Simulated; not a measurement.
# Li4Ti4O12, PBE +U: a self-consistent calculation at fixed positions

Program: an electronic-structure code (development build), plane waves with its own PAW datasets. The cell is a known structure type with other elements put in, at an estimated volume. It was generated, and needn't be a real material.

## Input

Lengths are in Å, energies in eV and positions fractional. Keys for the starting density, mixing and convergence are left out.

```yaml
crystal:
  lattice:
    - [2.54539096, 4.40874217, 0.0]
    - [-5.09078191, 8.81748435, 0.0]
    - [-2.54539096, 1.46957743, 4.6740351]
  atoms:
    - { symbol: Li, position: [0.379, 0.121, 0.137] }
    - { symbol: Li, position: [0.379, 0.621, 0.137] }
    - { symbol: Li, position: [0.621, 0.379, 0.863] }
    - { symbol: Li, position: [0.621, 0.879, 0.863] }
    - { symbol: Ti, position: [0.1457, 0.3543, 0.4371] }
    - { symbol: Ti, position: [0.1457, 0.8543, 0.4371] }
    - { symbol: Ti, position: [0.8543, 0.1457, 0.5629] }
    - { symbol: Ti, position: [0.8543, 0.6457, 0.5629] }
    - { symbol: O, position: [0.546, 0.1145, 0.714] }
    - { symbol: O, position: [0.546, 0.6145, 0.714] }
    - { symbol: O, position: [0.225, 0.416, 0.714] }
    - { symbol: O, position: [0.225, 0.916, 0.714] }
    - { symbol: O, position: [0.943, 0.2555, 0.714] }
    - { symbol: O, position: [0.943, 0.7555, 0.714] }
    - { symbol: O, position: [0.454, 0.3855, 0.286] }
    - { symbol: O, position: [0.454, 0.8855, 0.286] }
    - { symbol: O, position: [0.775, 0.084, 0.286] }
    - { symbol: O, position: [0.775, 0.584, 0.286] }
    - { symbol: O, position: [0.057, 0.2445, 0.286] }
    - { symbol: O, position: [0.057, 0.7445, 0.286] }
kpoints:
  mp_grid: { grid: [4, 3, 4], shift: [0.0, 0.0, 0.0] }
magnetization:
  spin_polarized: true
scf:
  occupations: { method: fermi_dirac }
hamiltonian:
  pseudopotentials: { kind: paw }
  xc: pbe
  hubbard: { projectors: atomic, sites: [{ species: Ti, l: d, u_eff: 6.1 }] }
basis:
  ecutwfc: 420
```

## Result

- Free energy: -17613.8201 eV per cell, -880.6910 eV per atom (its zero depends on the PAW datasets)
- Energy extrapolated to zero smearing: -17613.6261 eV per cell
- Valence electrons: 132
- k-points at the start of the run: 26
- Spin: collinear
- Total spin moment of the cell: about -3.9 μB

Electrons near each atom are the smooth valence density's integral over a sphere (radii in Å: Li 1.40, Ti 1.40, O 0.95). The spheres may overlap, only waves up to 11 Å⁻¹ are summed, and the values aren't ionic charges. The spin moments are the program's own, from other spheres that don't overlap.

| Atom | Electrons | Spin moment, μB |
|---|---|---|
| Li 1 | 3.32 | 0.00 |
| Li 2 | 3.32 | 0.00 |
| Li 3 | 3.32 | 0.00 |
| Li 4 | 3.32 | 0.00 |
| Ti 5 | 12.19 | 0.05 |
| Ti 6 | 12.19 | 0.05 |
| Ti 7 | 12.19 | 0.05 |
| Ti 8 | 12.19 | 0.05 |
| O 9 | 5.68 | -0.30 |
| O 10 | 5.68 | -0.30 |
| O 11 | 5.68 | -0.30 |
| O 12 | 5.68 | -0.30 |
| O 13 | 5.68 | -0.30 |
| O 14 | 5.68 | -0.30 |
| O 15 | 5.68 | -0.30 |
| O 16 | 5.68 | -0.30 |
| O 17 | 5.68 | -0.30 |
| O 18 | 5.68 | -0.30 |
| O 19 | 5.68 | -0.30 |
| O 20 | 5.68 | -0.30 |

Long-wave Fourier components of the smooth valence density, as its integral over the cell times exp(-iG·r), in electrons:

| h k l | d, Å | Re | Im |
|---|---|---|---|
| 0 0 1 | 4.674 | -42.7 | 0.00 |
| 0 2 1 | 4.206 | 17.8 | 0.00 |
| 1 0 0 | 4.206 | 17.8 | 0.00 |
| 1 2 0 | 4.206 | 17.8 | 0.00 |
| 1 0 -1 | 3.732 | -15.6 | 0.00 |
| 0 2 0 | 3.732 | -15.6 | 0.00 |
| 1 2 1 | 3.732 | -15.6 | 0.00 |
| 1 2 -1 | 2.744 | -25.1 | 0.00 |
| 0 2 2 | 2.744 | -25.1 | 0.00 |
| 1 0 1 | 2.744 | -25.1 | 0.00 |
| 1 -2 -1 | 2.545 | 8.83 | 0.00 |
| 1 4 1 | 2.545 | 8.83 | 0.00 |
| 2 2 0 | 2.545 | 8.83 | 0.00 |
| 1 0 -2 | 2.366 | 2.71 | 0.00 |

This state isn't known to be the ground state.
